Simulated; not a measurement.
# YCaO4Si, a composed functional: a self-consistent calculation at fixed positions

Program: an electronic-structure code (development build), plane waves with its own PAW datasets. The cell is a known structure type with other elements put in, then strained and with its atoms displaced. It was generated, and needn't be a real material.

## Input

Lengths are in Å, energies in eV and positions fractional. Keys for the starting density, mixing and convergence are left out.

```yaml
crystal:
  lattice:
    - [0.05406, 5.088372, -0.046547]
    - [5.17556, 0.05406, -0.109149]
    - [2.699284, 2.60724, -3.885234]
  atoms:
    - { symbol: "Y", position: [0.524638, 0.49475, 0.990199] }
    - { symbol: Ca, position: [0.763608, 0.241232, 0.49476] }
    - { symbol: O, position: [0.343968, 0.434799, 0.704954] }
    - { symbol: O, position: [0.613351, 0.030772, 0.254353] }
    - { symbol: O, position: [0.010179, 0.878786, 0.713412] }
    - { symbol: O, position: [0.143687, 0.709134, 0.261669] }
    - { symbol: Si, position: [0.007039, 0.014107, 0.999744] }
kpoints:
  mp_grid: { grid: [4, 4, 5], shift: [0.5, 0.0, 0.0] }
magnetization:
  spin_polarized: false
scf:
  occupations: { method: fermi_dirac }
  lower_state_search: "off"
hamiltonian:
  pseudopotentials: { kind: paw }
  xc: { exchange: { pbe: 0.2, b88: 0.8 }, correlation: lyp }
basis:
  ecutwfc: 420
```

## Result

- Free energy: -8600.0912 eV per cell, -1228.5845 eV per atom (its zero depends on the PAW datasets)
- Energy extrapolated to zero smearing: -8600.0381 eV per cell
- Valence electrons: 49
- k-points at the start of the run: 40
- Spin: not polarised

Electrons near each atom are the smooth valence density's integral over a sphere (radii in Å: Y 1.40, Ca 1.40, O 0.95, Si 1.40). The spheres may overlap, only waves up to 11 Å⁻¹ are summed, and the values aren't ionic charges.

| Atom | Electrons |
|---|---|
| Y 1 | 8.91 |
| Ca 2 | 8.65 |
| O 3 | 5.59 |
| O 4 | 5.67 |
| O 5 | 5.58 |
| O 6 | 5.61 |
| Si 7 | 3.99 |

Long-wave Fourier components of the smooth valence density, as its integral over the cell times exp(-iG·r), in electrons:

| h k l | d, Å | Re | Im |
|---|---|---|---|
| 0 1 1 | 4.365 | -2.85 | 0.84 |
| 1 0 1 | 4.264 | -2.24 | -1.88 |
| 1 0 0 | 4.194 | -2.90 | 2.53 |
| 0 1 0 | 4.194 | -2.02 | -1.77 |
| 0 0 1 | 3.804 | -1.65 | -0.08 |
| 1 1 1 | 3.664 | 0.03 | 1.60 |
| 1 -1 0 | 3.590 | -0.16 | -0.70 |
| 1 1 2 | 2.698 | 9.79 | -14.1 |
| 1 -1 -1 | 2.634 | 7.50 | -15.3 |
| 1 -1 1 | 2.589 | 9.86 | 12.4 |
| 0 2 1 | 2.586 | -1.16 | 2.20 |
| 1 1 0 | 2.584 | 13.7 | 12.3 |
| 2 0 1 | 2.543 | -1.82 | 0.46 |
| 0 1 2 | 2.317 | -5.24 | -8.13 |

This state isn't known to be the ground state.
